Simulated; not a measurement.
# MoH2, PBEsol: a self-consistent calculation at fixed positions

Program: an electronic-structure code (development build), plane waves with its own PAW datasets. The cell is a known structure type with other elements put in, at an estimated volume. It was generated, and needn't be a real material.

## Input

Lengths are in Å, energies in eV and positions fractional. Keys for the starting density, mixing and convergence are left out.

```yaml
crystal:
  lattice:
    - [3.05625927, 0.0, 0.0]
    - [-1.52812913, 2.64680074, 0.0]
    - [0.0, 0.0, 3.11938861]
  atoms:
    - { symbol: Mo, position: [0.0, 0.0, 0.0] }
    - { symbol: H, position: [0.3333, 0.6667, 0.5] }
    - { symbol: H, position: [0.6666, 0.3333, 0.5] }
kpoints:
  mp_grid: { grid: [7, 7, 6], shift: [0.0, 0.0, 0.0] }
magnetization:
  spin_polarized: false
scf:
  occupations: { method: fermi_dirac }
  lower_state_search: "off"
hamiltonian:
  pseudopotentials: { kind: paw }
  xc: pbesol
basis:
  ecutwfc: 420
```

## Result

- Free energy: -4926.5931 eV per cell, -1642.1977 eV per atom (its zero depends on the PAW datasets)
- Energy extrapolated to zero smearing: -4926.5559 eV per cell
- Valence electrons: 16
- k-points at the start of the run: 64
- Spin: not polarised

Electrons near each atom are the smooth valence density's integral over a sphere (radii in Å: Mo 1.40, H 0.66). The spheres may overlap, only waves up to 11 Å⁻¹ are summed, and the values aren't ionic charges.

| Atom | Electrons |
|---|---|
| Mo 1 | 12.42 |
| H 2 | 0.54 |
| H 3 | 0.54 |

Long-wave Fourier components of the smooth valence density, as its integral over the cell times exp(-iG·r), in electrons:

| h k l | d, Å | Re | Im |
|---|---|---|---|
| 0 0 1 | 3.119 | 6.78 | 0.00 |
| 0 1 0 | 2.647 | 6.06 | 0.00 |
| 1 0 0 | 2.647 | 6.06 | 0.00 |
| 1 -1 0 | 2.647 | 6.06 | 0.00 |
| 0 1 1 | 2.018 | 4.76 | 0.00 |
| 0 1 -1 | 2.018 | 4.76 | 0.00 |
| 1 0 1 | 2.018 | 4.76 | 0.00 |
| 1 0 -1 | 2.018 | 4.76 | 0.00 |
| 1 -1 1 | 2.018 | 4.76 | 0.00 |
| 1 -1 -1 | 2.018 | 4.76 | 0.00 |
| 0 0 2 | 1.560 | 2.98 | 0.00 |
| 1 1 0 | 1.528 | 2.80 | 0.00 |
| 1 -2 0 | 1.528 | 2.80 | 0.00 |
| 2 -1 0 | 1.528 | 2.80 | 0.00 |

This state isn't known to be the ground state.
